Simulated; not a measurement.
# Ho2Ge4Co2, r2SCAN: a self-consistent calculation at fixed positions

Program: an electronic-structure code (development build), plane waves with its own PAW datasets. The cell is a known structure type with other elements put in, at an estimated volume. It was generated, and needn't be a real material.

## Input

Lengths are in Å, energies in eV and positions fractional. Keys for the starting density, mixing and convergence are left out.

```yaml
crystal:
  lattice:
    - [3.972094, 0.0, 0.0]
    - [1.986047, -8.107841, 0.0]
    - [0.0, 0.0, -3.933707]
  atoms:
    - { symbol: Ho, position: [0.108, 0.784, 0.75] }
    - { symbol: Ho, position: [0.892, 0.216, 0.25] }
    - { symbol: Ge, position: [0.2534, 0.4932, 0.25] }
    - { symbol: Ge, position: [0.7466, 0.5068, 0.75] }
    - { symbol: Ge, position: [0.4581, 0.0838, 0.75] }
    - { symbol: Ge, position: [0.5419, 0.9162, 0.25] }
    - { symbol: Co, position: [0.6801, 0.6398, 0.25] }
    - { symbol: Co, position: [0.3199, 0.3602, 0.75] }
kpoints:
  mp_grid: { grid: [5, 3, 5], shift: [0.5, 0.5, 0.5] }
magnetization:
  spin_polarized: false
scf:
  occupations: { method: fermi_dirac }
  lower_state_search: standard
hamiltonian:
  pseudopotentials: { kind: paw }
  xc: r2scan
basis:
  ecutwfc: 500
```

## Result

- Free energy: -50134.5757 eV per cell, -6266.8220 eV per atom (its zero depends on the PAW datasets)
- Energy extrapolated to zero smearing: -50134.1880 eV per cell
- Valence electrons: 132
- k-points at the start of the run: 24
- Spin: not polarised

Electrons near each atom are the smooth valence density's integral over a sphere (radii in Å: Ho 1.40, Ge 1.40, Co 1.39). The spheres may overlap, only waves up to 11 Å⁻¹ are summed, and the values aren't ionic charges.

| Atom | Electrons |
|---|---|
| Ho 1 | 19.00 |
| Ho 2 | 19.00 |
| Ge 3 | 13.59 |
| Ge 4 | 13.59 |
| Ge 5 | 13.38 |
| Ge 6 | 13.38 |
| Co 7 | 17.43 |
| Co 8 | 17.43 |

Long-wave Fourier components of the smooth valence density, as its integral over the cell times exp(-iG·r), in electrons:

| h k l | d, Å | Re | Im |
|---|---|---|---|
| 0 1 0 | 8.108 | -16.1 | 0.00 |
| 0 2 0 | 4.054 | -1.29 | 0.00 |
| 1 0 0 | 3.858 | -9.26 | 0.00 |
| 1 1 0 | 3.858 | -9.25 | 0.00 |
| 0 1 1 | 3.539 | 1.58 | 0.00 |
| 0 1 -1 | 3.539 | -1.58 | 0.00 |
| 1 2 0 | 3.201 | -0.08 | 0.00 |
| 1 -1 0 | 3.201 | -0.10 | 0.00 |
| 0 2 1 | 2.823 | -16.9 | 0.00 |
| 0 2 -1 | 2.823 | 16.9 | 0.00 |
| 1 0 1 | 2.754 | 24.2 | 0.00 |
| 1 0 -1 | 2.754 | -24.2 | 0.00 |
| 1 1 1 | 2.754 | -24.2 | 0.00 |
| 1 1 -1 | 2.754 | 24.2 | 0.00 |

This state isn't known to be the ground state.
